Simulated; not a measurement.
# Ag2As2Ca, a composed functional: a self-consistent calculation at fixed positions

Program: an electronic-structure code (development build), plane waves with its own PAW datasets. The cell is a known structure type with other elements put in, at an estimated volume. It was generated, and needn't be a real material.

## Input

Lengths are in Å, energies in eV and positions fractional. Keys for the starting density, mixing and convergence are left out.

```yaml
crystal:
  lattice:
    - [0.0, 4.387189, 0.0]
    - [4.387189, 0.0, 0.0]
    - [2.193594, 2.193594, -5.537179]
  atoms:
    - { symbol: Ag, position: [0.75, 0.25, 0.5] }
    - { symbol: Ag, position: [0.25, 0.75, 0.5] }
    - { symbol: As, position: [0.389, 0.389, 0.222] }
    - { symbol: As, position: [0.611, 0.611, 0.778] }
    - { symbol: Ca, position: [0.0, 0.0, 0.0] }
kpoints:
  mp_grid: { grid: [5, 5, 3], shift: [0.5, 0.5, 0.0] }
magnetization:
  spin_polarized: false
scf:
  occupations: { method: cold, width: 0.1436 }
  lower_state_search: "off"
hamiltonian:
  pseudopotentials: { kind: paw }
  xc: { exchange: slater, correlation: pbe }
basis:
  ecutwfc: 420
```

## Result

- Free energy: -26037.1422 eV per cell, -5207.4284 eV per atom (its zero depends on the PAW datasets)
- Energy extrapolated to zero smearing: -26037.1403 eV per cell
- Valence electrons: 78
- k-points at the start of the run: 24
- Spin: not polarised

Electrons near each atom are the smooth valence density's integral over a sphere (radii in Å: Ag 1.40, As 1.40, Ca 1.40). The spheres may overlap, only waves up to 11 Å⁻¹ are summed, and the values aren't ionic charges.

| Atom | Electrons |
|---|---|
| Ag 1 | 18.09 |
| Ag 2 | 18.09 |
| As 3 | 14.09 |
| As 4 | 14.09 |
| Ca 5 | 8.32 |

Long-wave Fourier components of the smooth valence density, as its integral over the cell times exp(-iG·r), in electrons:

| h k l | d, Å | Re | Im |
|---|---|---|---|
| 0 0 1 | 5.537 | -20.7 | 0.00 |
| 0 1 0 | 4.079 | -11.2 | 0.00 |
| 0 1 1 | 4.079 | -11.2 | 0.00 |
| 1 0 0 | 4.079 | -11.2 | 0.00 |
| 1 0 1 | 4.079 | -11.2 | 0.00 |
| 1 1 1 | 3.102 | 0.33 | 0.00 |
| 1 -1 0 | 3.102 | 0.34 | 0.00 |
| 0 1 2 | 2.825 | 14.8 | 0.00 |
| 0 1 -1 | 2.825 | 14.8 | 0.00 |
| 1 0 2 | 2.825 | 14.8 | 0.00 |
| 1 0 -1 | 2.825 | 14.8 | 0.00 |
| 0 0 2 | 2.769 | 10.9 | 0.00 |
| 1 1 2 | 2.706 | 31.5 | 0.00 |
| 1 -1 1 | 2.706 | 31.5 | 0.00 |

This state isn't known to be the ground state.
